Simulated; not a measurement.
# Ba2Mn2F8, PBEsol: a self-consistent calculation at fixed positions

Program: an electronic-structure code (development build), plane waves with its own PAW datasets. The cell is a slab in vacuum. It was generated, and needn't be a real material.

## Input

Lengths are in Å, energies in eV and positions fractional. Keys for the starting density, mixing and convergence are left out.

```yaml
crystal:
  lattice:
    - [6.056356, 0.0, 0.0]
    - [-0.085259, -7.975395, 0.0]
    - [0.0, 0.0, 15.654891]
  atoms:
    - { symbol: Ba, position: [0.558381, 0.432543, 0.249861] }
    - { symbol: Ba, position: [0.082994, 0.725247, 0.07672] }
    - { symbol: Mn, position: [0.999194, 0.257945, 0.146885] }
    - { symbol: Mn, position: [0.498378, 0.957415, 0.188128] }
    - { symbol: F, position: [0.272789, 0.377951, 0.11498] }
    - { symbol: F, position: [0.770058, 0.766345, 0.225321] }
    - { symbol: F, position: [0.815625, 0.446076, 0.093878] }
    - { symbol: F, position: [0.322726, 0.718004, 0.20117] }
    - { symbol: F, position: [0.656121, 0.129189, 0.173677] }
    - { symbol: F, position: [0.153666, 0.028814, 0.182195] }
    - { symbol: F, position: [0.968174, 0.175582, 0.002308] }
    - { symbol: F, position: [0.48799, 0.861841, 0.043626] }
kpoints:
  mp_grid: { grid: [3, 3, 1], shift: [0.5, 0.5, 0.0] }
magnetization:
  spin_polarized: false
scf:
  occupations: { method: fermi_dirac }
  lower_state_search: "off"
hamiltonian:
  pseudopotentials: { kind: paw }
  xc: pbesol
basis:
  ecutwfc: 420
```

## Result

- Free energy: -25866.5256 eV per cell, -2155.5438 eV per atom (its zero depends on the PAW datasets)
- Energy extrapolated to zero smearing: -25866.1130 eV per cell
- Valence electrons: 106
- k-points at the start of the run: 5
- Spin: not polarised

Electrons near each atom are the smooth valence density's integral over a sphere (radii in Å: Ba 1.40, Mn 1.40, F 0.96). The spheres may overlap, only waves up to 11 Å⁻¹ are summed, and the values aren't ionic charges.

| Atom | Electrons |
|---|---|
| Ba 1 | 7.27 |
| Ba 2 | 7.29 |
| Mn 3 | 14.13 |
| Mn 4 | 14.74 |
| F 5 | 6.64 |
| F 6 | 6.60 |
| F 7 | 6.63 |
| F 8 | 6.67 |
| F 9 | 6.77 |
| F 10 | 6.62 |
| F 11 | 6.54 |
| F 12 | 6.59 |

Long-wave Fourier components of the smooth valence density, as its integral over the cell times exp(-iG·r), in electrons:

| h k l | d, Å | Re | Im |
|---|---|---|---|
| 0 0 1 | 15.655 | 57.2 | -75.5 |
| 0 1 0 | 7.975 | 11.3 | -6.13 |
| 0 0 2 | 7.827 | -21.4 | -63.6 |
| 0 1 1 | 7.106 | 4.08 | -14.7 |
| 0 1 -1 | 7.106 | 8.80 | 1.50 |
| 1 0 0 | 6.056 | -0.76 | 0.02 |
| 1 0 1 | 5.648 | 9.19 | 5.26 |
| 1 0 -1 | 5.648 | 8.29 | -10.2 |
| 0 1 2 | 5.586 | -13.5 | -10.6 |
| 0 1 -2 | 5.586 | 1.90 | 3.21 |
| 0 0 3 | 5.218 | -37.7 | -3.67 |
| 1 -1 0 | 4.848 | -15.0 | 17.2 |
| 1 1 0 | 4.798 | -4.45 | -21.5 |
| 1 0 2 | 4.790 | 12.2 | -6.70 |

This state isn't known to be the ground state.
